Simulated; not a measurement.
# Cr10C4, LDA: a self-consistent calculation at fixed positions

Program: an electronic-structure code (development build), plane waves with its own PAW datasets. The cell is a known structure type with other elements put in, at an estimated volume. It was generated, and needn't be a real material.

## Input

Lengths are in Å, energies in eV and positions fractional. Keys for the starting density, mixing and convergence are left out.

```yaml
crystal:
  lattice:
    - [0.0, 4.42676353, 0.0]
    - [5.63306258, -2.21338226, 0.0]
    - [0.66076142, 0.0, -4.8749224]
  atoms:
    - { symbol: Cr, position: [0.192, 0.198, 0.564] }
    - { symbol: Cr, position: [0.994, 0.802, 0.936] }
    - { symbol: Cr, position: [0.808, 0.802, 0.436] }
    - { symbol: Cr, position: [0.006, 0.198, 0.064] }
    - { symbol: Cr, position: [0.818, 0.444, 0.7] }
    - { symbol: Cr, position: [0.374, 0.556, 0.8] }
    - { symbol: Cr, position: [0.182, 0.556, 0.3] }
    - { symbol: Cr, position: [0.626, 0.444, 0.2] }
    - { symbol: Cr, position: [0.591, 0.0, 0.75] }
    - { symbol: Cr, position: [0.409, 0.0, 0.25] }
    - { symbol: C, position: [0.4163, 0.2246, 0.9257] }
    - { symbol: C, position: [0.1917, 0.7754, 0.5743] }
    - { symbol: C, position: [0.5837, 0.7754, 0.0743] }
    - { symbol: C, position: [0.8083, 0.2246, 0.4257] }
kpoints:
  mp_grid: { grid: [5, 3, 4], shift: [0.5, 0.5, 0.5] }
magnetization:
  spin_polarized: false
scf:
  occupations: { method: methfessel_paxton, width: 0.018 }
  lower_state_search: "off"
hamiltonian:
  pseudopotentials: { kind: paw }
  xc: lda
basis:
  ecutwfc: 420
```

## Result

- Free energy: -34204.3931 eV per cell, -2443.1709 eV per atom (its zero depends on the PAW datasets)
- Energy extrapolated to zero smearing: -34204.3930 eV per cell
- Valence electrons: 156
- k-points at the start of the run: 30
- Spin: not polarised

Electrons near each atom are the smooth valence density's integral over a sphere (radii in Å: Cr 1.40, C 1.06). The spheres may overlap, only waves up to 11 Å⁻¹ are summed, and the values aren't ionic charges.

| Atom | Electrons |
|---|---|
| Cr 1 | 14.57 |
| Cr 2 | 14.57 |
| Cr 3 | 14.57 |
| Cr 4 | 14.57 |
| Cr 5 | 14.77 |
| Cr 6 | 14.77 |
| Cr 7 | 14.77 |
| Cr 8 | 14.77 |
| Cr 9 | 14.88 |
| Cr 10 | 14.88 |
| C 11 | 4.28 |
| C 12 | 4.28 |
| C 13 | 4.28 |
| C 14 | 4.28 |

Long-wave Fourier components of the smooth valence density, as its integral over the cell times exp(-iG·r), in electrons:

| h k l | d, Å | Re | Im |
|---|---|---|---|
| 0 1 0 | 5.582 | -3.69 | 0.00 |
| 1 -1 0 | 4.115 | 2.08 | 0.00 |
| 1 0 0 | 4.115 | 2.08 | 0.00 |
| 1 0 1 | 3.224 | -4.96 | 0.00 |
| 1 -1 -1 | 3.224 | 4.96 | 0.00 |
| 1 -1 1 | 3.071 | -3.78 | 0.00 |
| 1 0 -1 | 3.071 | 3.78 | 0.00 |
| 1 1 0 | 2.849 | -7.61 | 0.00 |
| 1 -2 0 | 2.849 | -7.61 | 0.00 |
| 0 2 0 | 2.791 | 8.66 | 0.00 |
| 1 1 1 | 2.578 | 11.9 | 0.00 |
| 1 -2 -1 | 2.578 | -11.9 | 0.00 |
| 0 0 2 | 2.438 | -15.5 | 0.00 |
| 1 -2 1 | 2.356 | -18.2 | 0.00 |

This state isn't known to be the ground state.
